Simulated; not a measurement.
# NaBr, PBE0 with spin-orbit coupling: a self-consistent calculation at fixed positions

Program: an electronic-structure code (development build), plane waves with its own PAW datasets. The cell is strained, with displaced atoms. It was generated, and needn't be a real material.

## Input

Lengths are in Å, energies in eV and positions fractional. Keys for the starting density, mixing and convergence are left out.

```yaml
crystal:
  lattice:
    - [-0.007374, 3.070512, 3.073135]
    - [3.068135, -0.002481, 3.068242]
    - [3.067245, 3.064729, -0.001591]
  atoms:
    - { symbol: Na, position: [0.996073, 0.996921, 0.003465] }
    - { symbol: Br, position: [0.49515, 0.514053, 0.48017] }
kpoints:
  mp_grid: { grid: [3, 3, 3], shift: [0, 0, 0] }
magnetization:
  noncollinear: true
  spin_orbit: true
scf:
  occupations: { method: fermi_dirac }
hamiltonian:
  pseudopotentials: { kind: paw_fr }
  xc: pbe0
basis:
  ecutwfc: 420
```

## Result

The hybrid ran on the mesh above. Its free energy and density were then corrected to a 5×5×5 mesh, by adding the change that a PBE run showed between the two meshes.

- Free energy: -4274.2646 eV per cell, -2137.1323 eV per atom (its zero depends on the PAW datasets)
- Valence electrons: 16
- k-points at the start of the run: 14
- Spin: spinor wavefunctions, with every site's spin moment under 0.01 μB

Electrons near each atom are the smooth valence density's integral over a sphere (radii in Å: Na 1.40, Br 1.40). The spheres may overlap, only waves up to 11 Å⁻¹ are summed, and the values aren't ionic charges.

| Atom | Electrons |
|---|---|
| Na 1 | 8.17 |
| Br 2 | 6.12 |

Long-wave Fourier components of the smooth valence density, as the integral over the cell of the density times exp(-iG·r), in electrons:

| h k l | d, Å | Re | Im |
|---|---|---|---|
| 1 0 0 | 3.553 | 3.25 | 0.06 |
| 0 1 0 | 3.545 | 3.27 | 0.48 |
| 0 0 1 | 3.544 | 3.29 | -0.63 |
| 1 1 1 | 3.541 | 3.27 | -0.10 |
| 1 1 0 | 3.071 | 9.71 | 0.12 |
| 0 1 1 | 3.071 | 9.72 | 0.09 |
| 1 0 1 | 3.069 | 9.68 | 0.48 |
| 1 0 -1 | 2.174 | 6.77 | 0.16 |
| 1 -1 0 | 2.174 | 6.77 | 0.16 |
| 2 1 1 | 2.172 | 6.76 | 0.37 |
| 0 1 -1 | 2.170 | 6.73 | 0.00 |
| 1 2 1 | 2.170 | 6.75 | 0.21 |
| 1 1 2 | 2.168 | 6.73 | 0.21 |
| 1 -1 -1 | 1.855 | 4.62 | 0.14 |

This state isn't known to be the ground state.
